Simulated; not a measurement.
# Au3Pr3In3, r2SCAN +U: a self-consistent calculation at fixed positions

Program: an electronic-structure code (development build), plane waves with its own PAW datasets. The cell matches entry 1510195 of the Crystallography Open Database, at 1.030 times its volume per atom.

## Input

Lengths are in Å, energies in eV and positions fractional. Keys for the starting density, mixing and convergence are left out.

```yaml
crystal:
  lattice:
    - [7.77676149, 0.0, 0.0]
    - [-3.88838075, 6.73487744, 0.0]
    - [0.0, 0.0, 4.23682006]
  atoms:
    - { symbol: Au, position: [0.3333, 0.6667, 0.0] }
    - { symbol: Au, position: [0.6667, 0.3333, 0.0] }
    - { symbol: Au, position: [0.0, 0.0, 0.5] }
    - { symbol: Pr, position: [0.585, 0.0, 0.5] }
    - { symbol: Pr, position: [0.415, 0.415, 0.5] }
    - { symbol: Pr, position: [0.0, 0.585, 0.5] }
    - { symbol: In, position: [0.245, 0.0, 0.0] }
    - { symbol: In, position: [0.755, 0.755, 0.0] }
    - { symbol: In, position: [0.0, 0.245, 0.0] }
kpoints:
  mp_grid: { grid: [3, 3, 4], shift: [0.0, 0.0, 0.0] }
magnetization:
  spin_polarized: true
scf:
  occupations: { method: fermi_dirac }
hamiltonian:
  pseudopotentials: { kind: paw }
  xc: r2scan
  hubbard:
    projectors: all-electron-ortho-atomic
    sites: [{ species: Pr, l: f, u_eff: 2.27 }]
basis:
  ecutwfc: 500
```

## Result

- Free energy: -77178.8268 eV per cell, -8575.4252 eV per atom (its zero depends on the PAW datasets)
- Energy extrapolated to zero smearing: -77178.7350 eV per cell
- Valence electrons: 135
- k-points at the start of the run: 19 (the crystal's symmetry wasn't imposed)
- Spin: collinear
- Total spin moment of the cell: about 7.2 μB

Electrons near each atom are the smooth valence density's integral over a sphere (radii in Å: Au 1.40, Pr 1.40, In 1.40). The spheres may overlap, only waves up to 11 Å⁻¹ are summed, and the values aren't ionic charges. The spin moments are the program's own, from other spheres that don't overlap.

| Atom | Electrons | Spin moment, μB |
|---|---|---|
| Au 1 | 17.94 | 0.03 |
| Au 2 | 17.94 | 0.03 |
| Au 3 | 17.97 | 0.01 |
| Pr 4 | 10.35 | 2.15 |
| Pr 5 | 10.35 | 2.15 |
| Pr 6 | 10.35 | 2.15 |
| In 7 | 11.52 | 0.00 |
| In 8 | 11.52 | 0.00 |
| In 9 | 11.52 | 0.00 |

Long-wave Fourier components of the smooth valence density, as its integral over the cell times exp(-iG·r), in electrons:

| h k l | d, Å | Re | Im |
|---|---|---|---|
| 0 1 0 | 6.735 | 4.49 | 0.00 |
| 1 -1 0 | 6.735 | 4.47 | 0.00 |
| 1 0 0 | 6.735 | 4.49 | 0.00 |
| 0 0 1 | 4.237 | 19.4 | 0.00 |
| 1 -2 0 | 3.888 | 24.5 | -3.54 |
| 1 1 0 | 3.888 | 24.5 | -3.54 |
| 2 -1 0 | 3.888 | 24.5 | 3.54 |
| 0 1 1 | 3.586 | -12.7 | 0.00 |
| 0 1 -1 | 3.586 | -12.7 | 0.00 |
| 1 -1 1 | 3.586 | -12.7 | 0.00 |
| 1 -1 -1 | 3.586 | -12.8 | 0.00 |
| 1 0 1 | 3.586 | -12.7 | 0.00 |
| 1 0 -1 | 3.586 | -12.7 | 0.00 |
| 0 2 0 | 3.367 | 4.27 | 0.00 |

This state isn't known to be the ground state. An open f shell has many self-consistent states, and a run often ends in a higher one.
